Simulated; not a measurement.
# Os2O4, PBE +U: a self-consistent calculation at fixed positions

Program: an electronic-structure code (development build), plane waves with its own PAW datasets. The cell is a known structure type with other elements put in, at an estimated volume. It was generated, and needn't be a real material.

## Input

Lengths are in Å, energies in eV and positions fractional. Keys for the starting density, mixing and convergence are left out.

```yaml
crystal:
  lattice:
    - [4.63426732, 0.0, 0.0]
    - [0.0, 4.63426732, 0.0]
    - [0.0, 0.0, 3.0463434]
  atoms:
    - { symbol: Os, position: [0.0, 0.0, 0.0], spin: 4.0 }
    - { symbol: Os, position: [0.5, 0.5, 0.5], spin: -4.0 }
    - { symbol: O, position: [0.304, 0.304, 0.0] }
    - { symbol: O, position: [0.696, 0.696, 0.0] }
    - { symbol: O, position: [0.804, 0.196, 0.5] }
    - { symbol: O, position: [0.196, 0.804, 0.5] }
kpoints:
  mp_grid: { grid: [4, 4, 6], shift: [0.5, 0.5, 0.5] }
magnetization:
  spin_polarized: true
scf:
  occupations: { method: gaussian, width: 0.0818 }
hamiltonian:
  pseudopotentials: { kind: paw }
  xc: pbe
  hubbard:
    projectors: all-electron-ortho-atomic
    sites: [{ species: Os, l: d, u_eff: 1.27 }]
basis:
  ecutwfc: 420
```

## Result

- Free energy: -25031.6502 eV per cell, -4171.9417 eV per atom (its zero depends on the PAW datasets)
- Energy extrapolated to zero smearing: -25031.6453 eV per cell
- Valence electrons: 56
- k-points at the start of the run: 18
- Spin: collinear
- Total spin moment of the cell: about 0.0 μB

Electrons near each atom are the smooth valence density's integral over a sphere (radii in Å: Os 1.40, O 0.95). The spheres may overlap, only waves up to 11 Å⁻¹ are summed, and the values aren't ionic charges. The spin moments are the program's own, from other spheres that don't overlap.

| Atom | Electrons | Spin moment, μB |
|---|---|---|
| Os 1 | 15.43 | 0.44 |
| Os 2 | 15.43 | -0.44 |
| O 3 | 5.78 | -0.03 |
| O 4 | 5.78 | -0.03 |
| O 5 | 5.78 | 0.03 |
| O 6 | 5.78 | 0.03 |

Long-wave Fourier components of the smooth valence density, as its integral over the cell times exp(-iG·r), in electrons:

| h k l | d, Å | Re | Im |
|---|---|---|---|
| 1 1 0 | 3.277 | 21.4 | 0.00 |
| 1 -1 0 | 3.277 | 21.4 | 0.00 |
| 0 1 1 | 2.546 | 9.71 | 0.00 |
| 0 1 -1 | 2.546 | 9.71 | 0.00 |
| 1 0 1 | 2.546 | 9.71 | 0.00 |
| 1 0 -1 | 2.546 | 9.71 | 0.00 |
| 0 2 0 | 2.317 | 2.10 | 0.00 |
| 2 0 0 | 2.317 | 2.10 | 0.00 |
| 1 1 1 | 2.231 | -12.1 | 0.00 |
| 1 1 -1 | 2.231 | -12.1 | 0.00 |
| 1 -1 1 | 2.231 | 12.1 | 0.00 |
| 1 -1 -1 | 2.231 | 12.1 | 0.00 |
| 1 2 0 | 2.072 | 7.57 | 0.00 |
| 1 -2 0 | 2.072 | -7.57 | 0.00 |

This state isn't known to be the ground state.
